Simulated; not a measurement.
# Ho2Si4C4, a composed functional: a self-consistent calculation at fixed positions

Program: an electronic-structure code (development build), plane waves with its own PAW datasets. The cell is a known structure type with other elements put in, then strained and with its atoms displaced. It was generated, and needn't be a real material.

## Input

Lengths are in Å, energies in eV and positions fractional. Keys for the starting density, mixing and convergence are left out.

```yaml
crystal:
  lattice:
    - [5.840398, -0.010043, 0.034661]
    - [-0.010043, 5.848075, 0.027581]
    - [0.022946, 0.018259, 3.791376]
  atoms:
    - { symbol: Ho, position: [0.987337, 0.985504, 0.00128] }
    - { symbol: Ho, position: [0.532754, 0.504894, 0.003105] }
    - { symbol: Si, position: [0.366841, 0.826198, 0.468951] }
    - { symbol: Si, position: [0.136657, 0.382408, 0.508309] }
    - { symbol: Si, position: [0.656354, 0.153719, 0.480866] }
    - { symbol: Si, position: [0.886652, 0.636562, 0.519495] }
    - { symbol: C, position: [0.152483, 0.679857, 0.512566] }
    - { symbol: C, position: [0.319075, 0.150326, 0.506885] }
    - { symbol: C, position: [0.85187, 0.327657, 0.502792] }
    - { symbol: C, position: [0.668839, 0.85512, 0.495836] }
kpoints:
  mp_grid: { grid: [3, 3, 5], shift: [0.0, 0.0, 0.0] }
magnetization:
  spin_polarized: false
scf:
  occupations: { method: tetrahedron }
  lower_state_search: "off"
hamiltonian:
  pseudopotentials: { kind: paw }
  xc: { exchange: { b88: 0.64, rpw86: 0.36 }, correlation: lyp }
basis:
  ecutwfc: 420
```

## Result

- Free energy: -26277.1910 eV per cell, -2627.7191 eV per atom (its zero depends on the PAW datasets)
- Valence electrons: 74
- k-points at the start of the run: 23
- Spin: not polarised

Electrons near each atom are the smooth valence density's integral over a sphere (radii in Å: Ho 1.40, Si 1.40, C 1.06). The spheres may overlap, only waves up to 11 Å⁻¹ are summed, and the values aren't ionic charges.

| Atom | Electrons |
|---|---|
| Ho 1 | 19.15 |
| Ho 2 | 19.21 |
| Si 3 | 5.23 |
| Si 4 | 5.34 |
| Si 5 | 5.24 |
| Si 6 | 5.49 |
| C 7 | 4.79 |
| C 8 | 4.08 |
| C 9 | 4.60 |
| C 10 | 4.31 |

Long-wave Fourier components of the smooth valence density, as its integral over the cell times exp(-iG·r), in electrons:

| h k l | d, Å | Re | Im |
|---|---|---|---|
| 0 1 0 | 5.848 | 0.01 | 2.67 |
| 1 0 0 | 5.840 | 1.79 | 5.02 |
| 1 -1 0 | 4.140 | 24.8 | -2.47 |
| 1 1 0 | 4.125 | 25.9 | -0.75 |
| 0 0 1 | 3.791 | 12.4 | -0.37 |
| 1 0 1 | 3.197 | -0.60 | 4.96 |
| 0 1 1 | 3.195 | -0.30 | 1.27 |
| 0 1 -1 | 3.167 | -0.36 | 1.85 |
| 1 0 -1 | 3.163 | -1.06 | 3.44 |
| 0 2 0 | 2.924 | 21.0 | 1.60 |
| 2 0 0 | 2.920 | 20.5 | -3.33 |
| 1 1 1 | 2.813 | 28.8 | -1.52 |
| 1 -1 1 | 2.798 | 30.5 | -3.03 |
| 1 -1 -1 | 2.793 | 29.9 | -2.53 |

This state isn't known to be the ground state.
